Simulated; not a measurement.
# S12Si6CeP2O6H2, PBE: a self-consistent calculation at fixed positions

Program: an electronic-structure code (development build), plane waves with its own PAW datasets. The cell is a stack of two films. It was generated, and needn't be a real material.

## Input

Lengths are in Å, energies in eV and positions fractional. Keys for the starting density, mixing and convergence are left out.

```yaml
crystal:
  lattice:
    - [5.586245, -0.009979, -0.00704]
    - [2.784085, 5.050265, -0.002347]
    - [-0.025103, 0.004618, 19.914556]
  atoms:
    - { symbol: S, position: [0.60536, 0.759944, 0.200151] }
    - { symbol: S, position: [0.321354, 0.309945, 0.436376] }
    - { symbol: S, position: [0.039696, 0.854019, 0.664866] }
    - { symbol: S, position: [0.580179, 0.842023, 0.030073] }
    - { symbol: S, position: [0.289009, 0.41267, 0.264353] }
    - { symbol: S, position: [0.032547, 0.937262, 0.497188] }
    - { symbol: S, position: [0.289029, 0.464785, 0.083385] }
    - { symbol: S, position: [0.998456, 0.032499, 0.318892] }
    - { symbol: S, position: [0.719751, 0.598169, 0.550304] }
    - { symbol: S, position: [0.95236, 0.09331, 0.136049] }
    - { symbol: S, position: [0.651236, 0.671939, 0.369326] }
    - { symbol: S, position: [0.394148, 0.211496, 0.603251] }
    - { symbol: Si, position: [0.347087, 0.796209, 0.120648] }
    - { symbol: Si, position: [0.072383, 0.351205, 0.344166] }
    - { symbol: Si, position: [0.802751, 0.896719, 0.578325] }
    - { symbol: Si, position: [0.683641, 0.136801, 0.05376] }
    - { symbol: Si, position: [0.391527, 0.732408, 0.288702] }
    - { symbol: Si, position: [0.140043, 0.261944, 0.513739] }
    - { symbol: Ce, position: [0.582083, 0.899675, 0.730223] }
    - { symbol: P, position: [0.259391, 0.549395, 0.932815] }
    - { symbol: P, position: [0.931382, 0.202657, 0.811399] }
    - { symbol: O, position: [0.415014, 0.693495, 0.938945] }
    - { symbol: O, position: [0.972225, 0.693856, 0.95579] }
    - { symbol: O, position: [0.425455, 0.233134, 0.952061] }
    - { symbol: O, position: [0.218876, 0.082984, 0.793968] }
    - { symbol: O, position: [0.794291, 0.082109, 0.798229] }
    - { symbol: O, position: [0.796982, 0.498784, 0.791044] }
    - { symbol: H, position: [0.296468, 0.507203, 0.854412] }
    - { symbol: H, position: [0.946258, 0.192878, 0.894294] }
kpoints:
  mp_grid: { grid: [4, 4, 1], shift: [0.0, 0.0, 0.5] }
magnetization:
  spin_polarized: false
scf:
  occupations: { method: fermi_dirac, width: 0.0776 }
  lower_state_search: "off"
hamiltonian:
  pseudopotentials: { kind: paw }
  xc: pbe
basis:
  ecutwfc: 420
```

## Result

- Free energy: -26169.8954 eV per cell, -902.4102 eV per atom (its zero depends on the PAW datasets)
- Energy extrapolated to zero smearing: -26169.7467 eV per cell
- Valence electrons: 156
- k-points at the start of the run: 10
- Spin: not polarised

Electrons near each atom are the smooth valence density's integral over a sphere (radii in Å: S 1.32, Si 1.40, Ce 1.40, P 1.39, O 0.95, H 0.66). The spheres may overlap, only waves up to 11 Å⁻¹ are summed, and the values aren't ionic charges.

| Atom | Electrons |
|---|---|
| S 1 | 5.48 |
| S 2 | 5.58 |
| S 3 | 5.43 |
| S 4 | 5.33 |
| S 5 | 5.43 |
| S 6 | 5.43 |
| S 7 | 5.39 |
| S 8 | 5.49 |
| S 9 | 5.44 |
| S 10 | 5.52 |
| S 11 | 5.48 |
| S 12 | 5.47 |
| Si 13 | 3.98 |
| Si 14 | 3.82 |
| Si 15 | 4.17 |
| Si 16 | 3.59 |
| Si 17 | 4.00 |
| Si 18 | 3.97 |
| Ce 19 | 9.29 |
| P 20 | 8.71 |
| P 21 | 10.40 |
| O 22 | 5.85 |
| O 23 | 5.85 |
| O 24 | 5.64 |
| O 25 | 6.00 |
| O 26 | 6.21 |
| O 27 | 5.84 |
| H 28 | 0.65 |
| H 29 | 0.63 |

Long-wave Fourier components of the smooth valence density, as its integral over the cell times exp(-iG·r), in electrons:

| h k l | d, Å | Re | Im |
|---|---|---|---|
| 0 0 1 | 19.915 | 9.30 | 12.1 |
| 0 0 2 | 9.957 | -1.56 | 7.17 |
| 0 0 3 | 6.638 | 1.16 | -2.58 |
| 0 1 0 | 5.055 | 10.2 | 6.33 |
| 0 0 4 | 4.979 | 12.3 | -10.5 |
| 0 1 1 | 4.900 | -2.01 | 16.6 |
| 0 1 -1 | 4.899 | -6.67 | -7.22 |
| 1 0 0 | 4.897 | -4.26 | -2.54 |
| 1 1 0 | 4.882 | -7.16 | 0.23 |
| 1 0 -1 | 4.758 | 1.23 | -5.82 |
| 1 0 1 | 4.753 | -19.6 | -0.67 |
| 1 1 -1 | 4.744 | 6.29 | 11.2 |
| 1 1 1 | 4.740 | 5.48 | 0.52 |
| 0 1 2 | 4.508 | -5.15 | -6.76 |

This state isn't known to be the ground state.
